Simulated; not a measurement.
# O3PbTi, PBE: a self-consistent calculation at fixed positions

Program: an electronic-structure code (development build), plane waves with its own PAW datasets. The cell is strained, with displaced atoms. It was generated, and needn't be a real material.

## Input

Lengths are in Å, energies in eV and positions fractional. Keys for the starting density, mixing and convergence are left out.

```yaml
crystal:
  lattice:
    - [4.03788476, 0.04784495, -0.0346064]
    - [0.04784495, 3.93565042, 0.01635286]
    - [-0.03665322, 0.01732006, 4.13329398]
  atoms:
    - { symbol: O, position: [0.50736288, 0.00434312, 0.61497517] }
    - { symbol: O, position: [0.98498206, 0.50982431, 0.61047059] }
    - { symbol: O, position: [0.49548911, 0.49651363, 0.1281267] }
    - { symbol: Pb, position: [0.99580048, 0.00501471, 0.99523114] }
    - { symbol: Ti, position: [0.48302833, 0.50472206, 0.53319344] }
kpoints:
  mp_grid: { grid: [5, 5, 4], shift: [0.0, 0.5, 0.0] }
magnetization:
  spin_polarized: false
scf:
  occupations: { method: fermi_dirac }
  lower_state_search: "off"
hamiltonian:
  pseudopotentials: { kind: paw }
  xc: pbe
basis:
  ecutwfc: 420
```

## Result

- Free energy: -16112.3037 eV per cell, -3222.4607 eV per atom (its zero depends on the PAW datasets)
- Energy extrapolated to zero smearing: -16112.3037 eV per cell
- Valence electrons: 44
- k-points at the start of the run: 51
- Spin: not polarised

Electrons near each atom are the smooth valence density's integral over a sphere (radii in Å: O 0.95, Pb 1.40, Ti 1.40). The spheres may overlap, only waves up to 11 Å⁻¹ are summed, and the values aren't ionic charges.

| Atom | Electrons |
|---|---|
| O 1 | 5.69 |
| O 2 | 5.66 |
| O 3 | 5.75 |
| Pb 4 | 11.81 |
| Ti 5 | 12.14 |

Long-wave Fourier components of the smooth valence density, as the integral over the cell of the density times exp(-iG·r), in electrons:

| h k l | d, Å | Re | Im |
|---|---|---|---|
| 0 0 1 | 4.133 | -3.32 | 5.08 |
| 1 0 0 | 4.037 | -4.32 | -0.09 |
| 0 1 0 | 3.935 | -4.34 | 0.02 |
| 1 0 -1 | 2.913 | 11.3 | -1.49 |
| 1 0 1 | 2.863 | 10.4 | 2.17 |
| 0 1 1 | 2.862 | 10.7 | 1.42 |
| 1 1 0 | 2.852 | 9.56 | 0.89 |
| 0 1 -1 | 2.837 | 11.0 | -2.61 |
| 1 -1 0 | 2.784 | 9.33 | 0.76 |
| 1 1 -1 | 2.354 | 8.13 | 5.71 |
| 1 1 1 | 2.341 | 7.94 | -6.58 |
| 1 -1 -1 | 2.329 | 7.78 | 6.03 |
| 1 -1 1 | 2.290 | 7.92 | -6.02 |
| 0 0 2 | 2.066 | 9.87 | -11.2 |

This state isn't known to be the ground state.
